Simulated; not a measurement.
# Ca4OMn2, r2SCAN: a self-consistent calculation at fixed positions

Program: an electronic-structure code (development build), plane waves with its own PAW datasets. The cell is a known structure type with other elements put in, at an estimated volume. It was generated, and needn't be a real material.

## Input

Lengths are in Å, energies in eV and positions fractional. Keys for the starting density, mixing and convergence are left out.

```yaml
crystal:
  lattice:
    - [0.0, 4.441696, 0.0]
    - [4.441696, 0.0, 0.0]
    - [2.220848, 2.220848, -7.75991]
  atoms:
    - { symbol: Ca, position: [0.5, 0.0, 0.0] }
    - { symbol: Ca, position: [0.0, 0.5, 0.0] }
    - { symbol: Ca, position: [0.3332, 0.3332, 0.3336] }
    - { symbol: Ca, position: [0.6668, 0.6668, 0.6664] }
    - { symbol: O, position: [0.5, 0.5, 0.0] }
    - { symbol: Mn, position: [0.1387, 0.1387, 0.7226] }
    - { symbol: Mn, position: [0.8613, 0.8613, 0.2774] }
kpoints:
  mp_grid: { grid: [4, 4, 3], shift: [0.0, 0.0, 0.5] }
magnetization:
  spin_polarized: false
scf:
  occupations: { method: fermi_dirac, width: 0.1367 }
  lower_state_search: "off"
hamiltonian:
  pseudopotentials: { kind: paw }
  xc: r2scan
basis:
  ecutwfc: 500
```

## Result

- Free energy: -15658.4115 eV per cell, -2236.9159 eV per atom (its zero depends on the PAW datasets)
- Energy extrapolated to zero smearing: -15657.9924 eV per cell
- Valence electrons: 76
- k-points at the start of the run: 17
- Spin: not polarised

Electrons near each atom are the smooth valence density's integral over a sphere (radii in Å: Ca 1.40, O 0.95, Mn 1.40). The spheres may overlap, only waves up to 11 Å⁻¹ are summed, and the values aren't ionic charges.

| Atom | Electrons |
|---|---|
| Ca 1 | 8.76 |
| Ca 2 | 8.76 |
| Ca 3 | 8.45 |
| Ca 4 | 8.45 |
| O 5 | 5.76 |
| Mn 6 | 14.15 |
| Mn 7 | 14.15 |

Long-wave Fourier components of the smooth valence density, as its integral over the cell times exp(-iG·r), in electrons:

| h k l | d, Å | Re | Im |
|---|---|---|---|
| 0 0 1 | 7.760 | 9.94 | 0.00 |
| 0 1 0 | 4.270 | 3.53 | 0.00 |
| 0 1 1 | 4.270 | 3.53 | 0.00 |
| 1 0 0 | 4.270 | 3.53 | 0.00 |
| 1 0 1 | 4.270 | 3.53 | 0.00 |
| 0 0 2 | 3.880 | -10.4 | 0.00 |
| 0 1 2 | 3.370 | -11.8 | 0.00 |
| 0 1 -1 | 3.370 | -11.8 | 0.00 |
| 1 0 2 | 3.370 | -11.8 | 0.00 |
| 1 0 -1 | 3.370 | -11.8 | 0.00 |
| 1 1 1 | 3.141 | 25.8 | 0.00 |
| 1 -1 0 | 3.141 | 25.8 | 0.00 |
| 1 1 0 | 2.911 | -15.2 | 0.00 |
| 1 1 2 | 2.911 | -15.2 | 0.00 |

This state isn't known to be the ground state.
